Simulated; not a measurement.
# Bi4Pb2CdS9, PBE: a self-consistent calculation at fixed positions

Program: an electronic-structure code (development build), plane waves with its own PAW datasets. The cell is strained, with displaced atoms. It was generated, and needn't be a real material.

## Input

Lengths are in Å, energies in eV and positions fractional. Keys for the starting density, mixing and convergence are left out.

```yaml
crystal:
  lattice:
    - [0.015469, 3.88838, 0.014646]
    - [6.487609, -1.918821, 0.013811]
    - [2.516487, -0.04449, -14.489737]
  atoms:
    - { symbol: Bi, position: [0.777297, 0.493565, 0.874331] }
    - { symbol: Bi, position: [0.257183, 0.504744, 0.124206] }
    - { symbol: Bi, position: [0.349886, 0.693557, 0.5621] }
    - { symbol: Bi, position: [0.664932, 0.311996, 0.435378] }
    - { symbol: Pb, position: [0.05783, 0.092437, 0.683132] }
    - { symbol: Pb, position: [0.956603, 0.904863, 0.315933] }
    - { symbol: Cd, position: [0.998561, 0.001006, 0.997714] }
    - { symbol: S, position: [0.647684, 0.273344, 0.039386] }
    - { symbol: S, position: [0.364401, 0.726311, 0.956283] }
    - { symbol: S, position: [0.123683, 0.220811, 0.847655] }
    - { symbol: S, position: [0.880261, 0.773033, 0.154935] }
    - { symbol: S, position: [0.987035, 0.992246, 0.502388] }
    - { symbol: S, position: [0.722604, 0.41671, 0.61545] }
    - { symbol: S, position: [0.280265, 0.583862, 0.384215] }
    - { symbol: S, position: [0.417672, 0.814723, 0.727754] }
    - { symbol: S, position: [0.594567, 0.188715, 0.277094] }
kpoints:
  mp_grid: { grid: [5, 3, 2], shift: [0.0, 0.0, 0.0] }
magnetization:
  spin_polarized: false
scf:
  occupations: { method: fermi_dirac }
  lower_state_search: "off"
hamiltonian:
  pseudopotentials: { kind: paw }
  xc: pbe
basis:
  ecutwfc: 420
```

## Result

- Free energy: -89777.0279 eV per cell, -5611.0642 eV per atom (its zero depends on the PAW datasets)
- Energy extrapolated to zero smearing: -89777.0257 eV per cell
- Valence electrons: 162
- k-points at the start of the run: 16
- Spin: not polarised

Electrons near each atom are the smooth valence density's integral over a sphere (radii in Å: Bi 1.40, Pb 1.40, Cd 1.40, S 1.32). The spheres may overlap, only waves up to 11 Å⁻¹ are summed, and the values aren't ionic charges.

| Atom | Electrons |
|---|---|
| Bi 1 | 12.69 |
| Bi 2 | 12.68 |
| Bi 3 | 12.77 |
| Bi 4 | 12.78 |
| Pb 5 | 12.04 |
| Pb 6 | 12.04 |
| Cd 7 | 18.76 |
| S 8 | 5.34 |
| S 9 | 5.33 |
| S 10 | 5.42 |
| S 11 | 5.39 |
| S 12 | 5.38 |
| S 13 | 5.36 |
| S 14 | 5.38 |
| S 15 | 5.33 |
| S 16 | 5.35 |

Long-wave Fourier components of the smooth valence density, as its integral over the cell times exp(-iG·r), in electrons:

| h k l | d, Å | Re | Im |
|---|---|---|---|
| 0 0 1 | 14.498 | 3.96 | 0.35 |
| 0 0 2 | 7.249 | 22.1 | 1.16 |
| 0 1 0 | 6.403 | 3.73 | 0.32 |
| 0 1 1 | 6.258 | 4.36 | 0.15 |
| 0 1 -1 | 5.524 | -1.77 | -1.37 |
| 0 1 2 | 5.257 | 6.85 | 0.07 |
| 0 0 3 | 4.832 | 15.1 | 0.99 |
| 0 1 -2 | 4.443 | -10.2 | -0.11 |
| 0 1 3 | 4.212 | 25.6 | 0.22 |
| 1 0 0 | 3.730 | 19.9 | 0.38 |
| 1 -1 0 | 3.711 | 15.9 | 0.13 |
| 1 0 1 | 3.649 | 18.0 | 0.58 |
| 1 -1 -1 | 3.644 | 16.2 | 1.09 |
| 0 0 4 | 3.624 | -5.13 | 0.26 |

This state isn't known to be the ground state.
